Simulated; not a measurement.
# Ba2ScWO6, r2SCAN with spin-orbit coupling: a self-consistent calculation at fixed positions

Program: an electronic-structure code (development build), plane waves with its own PAW datasets. The cell is a known structure type with other elements put in, at an estimated volume. It was generated, and needn't be a real material.

## Input

Lengths are in Å, energies in eV and positions fractional. Keys for the starting density, mixing and convergence are left out.

```yaml
crystal:
  lattice:
    - [0.0, 5.950789, 0.0]
    - [5.950789, 0.0, 0.0]
    - [2.975395, 2.975395, -4.210223]
  atoms:
    - { symbol: Ba, position: [0.75, 0.25, 0.5] }
    - { symbol: Ba, position: [0.25, 0.75, 0.5] }
    - { symbol: Sc, position: [0.0, 0.0, 0.0] }
    - { symbol: W, position: [0.5, 0.5, 0.0] }
    - { symbol: O, position: [0.2733, 0.2733, 0.4534] }
    - { symbol: O, position: [0.7267, 0.7267, 0.5466] }
    - { symbol: O, position: [0.2793, 0.26188, 0.0] }
    - { symbol: O, position: [0.26188, 0.7207, 0.0] }
    - { symbol: O, position: [0.7207, 0.73812, 0.0] }
    - { symbol: O, position: [0.73812, 0.2793, 0.0] }
kpoints:
  mp_grid: { grid: [4, 4, 4], shift: [0.0, 0.0, 0.0] }
magnetization:
  noncollinear: true
  spin_orbit: true
scf:
  occupations: { method: fermi_dirac, width: 0.0365 }
hamiltonian:
  pseudopotentials: { kind: paw_fr }
  xc: r2scan
basis:
  ecutwfc: 500
```

## Result

- Free energy: -27841.3563 eV per cell, -2784.1356 eV per atom (its zero depends on the PAW datasets)
- Energy extrapolated to zero smearing: -27841.3419 eV per cell
- Valence electrons: 81
- k-points at the start of the run: 64 (the crystal's symmetry wasn't imposed)
- Spin: spinor wavefunctions, with every site's spin moment under 0.01 μB

Electrons near each atom are the smooth valence density's integral over a sphere (radii in Å: Ba 1.40, Sc 1.40, W 1.40, O 0.95). The spheres may overlap, only waves up to 11 Å⁻¹ are summed, and the values aren't ionic charges.

| Atom | Electrons |
|---|---|
| Ba 1 | 7.35 |
| Ba 2 | 7.35 |
| Sc 3 | 9.48 |
| W 4 | 13.52 |
| O 5 | 5.76 |
| O 6 | 5.76 |
| O 7 | 5.75 |
| O 8 | 5.75 |
| O 9 | 5.75 |
| O 10 | 5.75 |

Long-wave Fourier components of the smooth valence density, as its integral over the cell times exp(-iG·r), in electrons:

| h k l | d, Å | Re | Im |
|---|---|---|---|
| 0 1 1 | 4.860 | -6.39 | 0.00 |
| 1 0 1 | 4.860 | -6.39 | 0.00 |
| 0 1 0 | 4.860 | -6.39 | 0.00 |
| 1 0 0 | 4.860 | -6.39 | 0.00 |
| 0 0 1 | 4.210 | 17.5 | 0.00 |
| 1 -1 0 | 4.208 | 17.3 | 0.00 |
| 1 1 1 | 4.208 | 17.3 | 0.00 |
| 1 1 2 | 2.976 | 11.6 | 0.00 |
| 1 -1 1 | 2.976 | 11.6 | 0.00 |
| 1 -1 -1 | 2.976 | 11.6 | 0.00 |
| 1 1 0 | 2.976 | 11.6 | 0.00 |
| 0 2 1 | 2.975 | 11.6 | 0.00 |
| 2 0 1 | 2.975 | 11.6 | 0.00 |
| 0 1 2 | 2.539 | 0.93 | 0.00 |

A later search on this cell and these settings reached a state 1.5 meV per atom lower, so the state above isn't the ground state.
